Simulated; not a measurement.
# P8O20, r2SCAN: a self-consistent calculation at fixed positions

Program: an electronic-structure code (development build), plane waves with its own PAW datasets. The cell is a slab in vacuum. It was generated, and needn't be a real material.

## Input

Lengths are in Å, energies in eV and positions fractional. Keys for the starting density, mixing and convergence are left out.

```yaml
crystal:
  lattice:
    - [8.662122, 0.0, 0.0]
    - [0.808179, 4.730302, 0.0]
    - [0.0, 0.0, 24.49945866]
  atoms:
    - { symbol: P, position: [0.402912, 0.803132, 0.40146617] }
    - { symbol: P, position: [0.561055, 0.358904, 0.57879917] }
    - { symbol: P, position: [0.672819, 0.937652, 0.34694644] }
    - { symbol: P, position: [0.813516, 0.512944, 0.52320028] }
    - { symbol: P, position: [0.216281, 0.354885, 0.41826428] }
    - { symbol: P, position: [0.375039, 0.942994, 0.59351704] }
    - { symbol: P, position: [0.914192, 0.682403, 0.42216594] }
    - { symbol: P, position: [0.074694, 0.25283, 0.59396888] }
    - { symbol: O, position: [0.495903, 0.811318, 0.4585443] }
    - { symbol: O, position: [0.643309, 0.345582, 0.63276703] }
    - { symbol: O, position: [0.653608, 0.233386, 0.38006362] }
    - { symbol: O, position: [0.79334, 0.788325, 0.55486453] }
    - { symbol: O, position: [0.241356, 0.388457, 0.47767095] }
    - { symbol: O, position: [0.396131, 0.949923, 0.65305356] }
    - { symbol: O, position: [0.992669, 0.92202, 0.44684458] }
    - { symbol: O, position: [0.134056, 0.466929, 0.61197074] }
    - { symbol: O, position: [0.285067, 0.077075, 0.39433842] }
    - { symbol: O, position: [0.420821, 0.628007, 0.56713981] }
    - { symbol: O, position: [0.796155, 0.7233, 0.37076614] }
    - { symbol: O, position: [0.952617, 0.275482, 0.5461584] }
    - { symbol: O, position: [0.317151, 0.550464, 0.38998842] }
    - { symbol: O, position: [0.464791, 0.127149, 0.55894342] }
    - { symbol: O, position: [0.830883, 0.505911, 0.45624823] }
    - { symbol: O, position: [0.978947, 0.069766, 0.63579571] }
    - { symbol: O, position: [0.523771, 0.792439, 0.35020411] }
    - { symbol: O, position: [0.664568, 0.359889, 0.525735] }
    - { symbol: O, position: [0.055324, 0.418981, 0.39930784] }
    - { symbol: O, position: [0.198857, 0.996064, 0.56926216] }
kpoints:
  mp_grid: { grid: [2, 4, 1], shift: [0.0, 0.0, 0.0] }
magnetization:
  spin_polarized: false
scf:
  occupations: { method: fermi_dirac }
  lower_state_search: "off"
hamiltonian:
  pseudopotentials: { kind: paw }
  xc: r2scan
efield:
  axis: 3
  dipole_correction: true
basis:
  ecutwfc: 500
```

## Result

- Free energy: -17439.5321 eV per cell, -622.8404 eV per atom (its zero depends on the PAW datasets)
- Energy extrapolated to zero smearing: -17439.3305 eV per cell
- Valence electrons: 160
- k-points at the start of the run: 6
- Spin: not polarised

Electrons near each atom are the smooth valence density's integral over a sphere (radii in Å: P 1.39, O 0.95). The spheres may overlap, only waves up to 11 Å⁻¹ are summed, and the values aren't ionic charges.

| Atom | Electrons |
|---|---|
| P 1 | 8.77 |
| P 2 | 8.99 |
| P 3 | 8.06 |
| P 4 | 8.64 |
| P 5 | 10.71 |
| P 6 | 9.29 |
| P 7 | 8.92 |
| P 8 | 10.08 |
| O 9 | 5.69 |
| O 10 | 5.78 |
| O 11 | 5.68 |
| O 12 | 5.80 |
| O 13 | 5.89 |
| O 14 | 5.84 |
| O 15 | 5.75 |
| O 16 | 6.11 |
| O 17 | 6.23 |
| O 18 | 5.98 |
| O 19 | 6.15 |
| O 20 | 6.05 |
| O 21 | 6.15 |
| O 22 | 6.13 |
| O 23 | 6.13 |
| O 24 | 5.51 |
| O 25 | 6.04 |
| O 26 | 6.07 |
| O 27 | 6.13 |
| O 28 | 6.00 |

Long-wave Fourier components of the smooth valence density, as its integral over the cell times exp(-iG·r), in electrons:

| h k l | d, Å | Re | Im |
|---|---|---|---|
| 0 0 1 | 24.500 | -131 | -3.60 |
| 0 0 2 | 12.250 | 62.9 | 3.65 |
| 1 0 0 | 8.538 | -8.42 | -2.13 |
| 0 0 3 | 8.166 | 6.69 | 0.58 |
| 1 0 1 | 8.063 | 9.32 | 4.64 |
| 1 0 -1 | 8.063 | -1.04 | -0.51 |
| 1 0 2 | 7.005 | 0.04 | -1.92 |
| 1 0 -2 | 7.005 | 9.18 | 0.35 |
| 0 0 4 | 6.125 | -44.7 | -6.86 |
| 1 0 3 | 5.902 | -11.5 | -8.17 |
| 1 0 -3 | 5.902 | -7.57 | 1.34 |
| 1 0 4 | 4.977 | 15.2 | 21.7 |
| 1 0 -4 | 4.977 | -2.94 | -1.45 |
| 0 0 5 | 4.900 | 44.0 | 12.2 |

This state isn't known to be the ground state.
